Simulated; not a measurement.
# NiMn3N, a composed functional: a self-consistent calculation at fixed positions

Program: an electronic-structure code (development build), plane waves with its own PAW datasets. The cell matches entry 1009044 of the Crystallography Open Database, at 1.014 times its volume per atom.

## Input

Lengths are in Å, energies in eV and positions fractional. Keys for the starting density, mixing and convergence are left out.

```yaml
crystal:
  lattice:
    - [3.90386018, 0.0, 0.0]
    - [0.0, 3.90386018, 0.0]
    - [0.0, 0.0, 3.90386018]
  atoms:
    - { symbol: Ni, position: [0.0, 0.0, 0.0], spin: 2.0 }
    - { symbol: Mn, position: [0.0, 0.5, 0.5], spin: -4.5 }
    - { symbol: Mn, position: [0.5, 0.0, 0.5], spin: 4.5 }
    - { symbol: Mn, position: [0.5, 0.5, 0.0], spin: -4.5 }
    - { symbol: "N", position: [0.5, 0.5, 0.5] }
kpoints:
  mp_grid: { grid: [3, 3, 3], shift: [0, 0, 0] }
magnetization:
  spin_polarized: true
scf:
  occupations: { method: methfessel_paxton, width: 0.0317 }
hamiltonian:
  pseudopotentials: { kind: paw }
  xc:
    exchange: pbe
    correlation: pbe
    exx: [{ coeff: 0.337, omega: 0.766 }, { coeff: 0.088 }]
basis:
  ecutwfc: 420
```

## Result

The hybrid ran on the mesh above. Its free energy and density were then corrected to a 5×5×5 mesh, by adding the change that a PBE run showed between the two meshes.

- Free energy: -17916.5249 eV per cell, -3583.3050 eV per atom (its zero depends on the PAW datasets)
- Valence electrons: 68
- k-points at the start of the run: 6
- Spin: collinear
- Total spin moment of the cell: about -3.1 μB

Electrons near each atom are the smooth valence density's integral over a sphere (radii in Å: Ni 1.38, Mn 1.40, N 1.02). The spheres may overlap, only waves up to 11 Å⁻¹ are summed, and the values aren't ionic charges. The spin moments are the program's own, from other spheres that don't overlap.

| Atom | Electrons | Spin moment, μB |
|---|---|---|
| Ni 1 | 17.57 | 0.76 |
| Mn 2 | 14.80 | -3.48 |
| Mn 3 | 14.81 | 3.37 |
| Mn 4 | 14.80 | -3.48 |
| N 5 | 5.28 | 0.03 |

Long-wave Fourier components of the smooth valence density, as its integral over the cell times exp(-iG·r), in electrons:

| h k l | d, Å | Re | Im |
|---|---|---|---|
| 0 0 1 | 3.904 | -0.64 | 0.00 |
| 0 1 0 | 3.904 | -0.65 | 0.00 |
| 1 0 0 | 3.904 | -0.64 | 0.00 |
| 0 1 1 | 2.760 | 6.40 | 0.00 |
| 0 1 -1 | 2.760 | 6.40 | 0.00 |
| 1 0 1 | 2.760 | 6.44 | 0.00 |
| 1 0 -1 | 2.760 | 6.44 | 0.00 |
| 1 1 0 | 2.760 | 6.40 | 0.00 |
| 1 -1 0 | 2.760 | 6.40 | 0.00 |
| 1 1 1 | 2.254 | 34.1 | 0.00 |
| 1 1 -1 | 2.254 | 34.1 | 0.00 |
| 1 -1 1 | 2.254 | 34.1 | 0.00 |
| 1 -1 -1 | 2.254 | 34.1 | 0.00 |
| 0 0 2 | 1.952 | 34.4 | 0.00 |

This state isn't known to be the ground state.
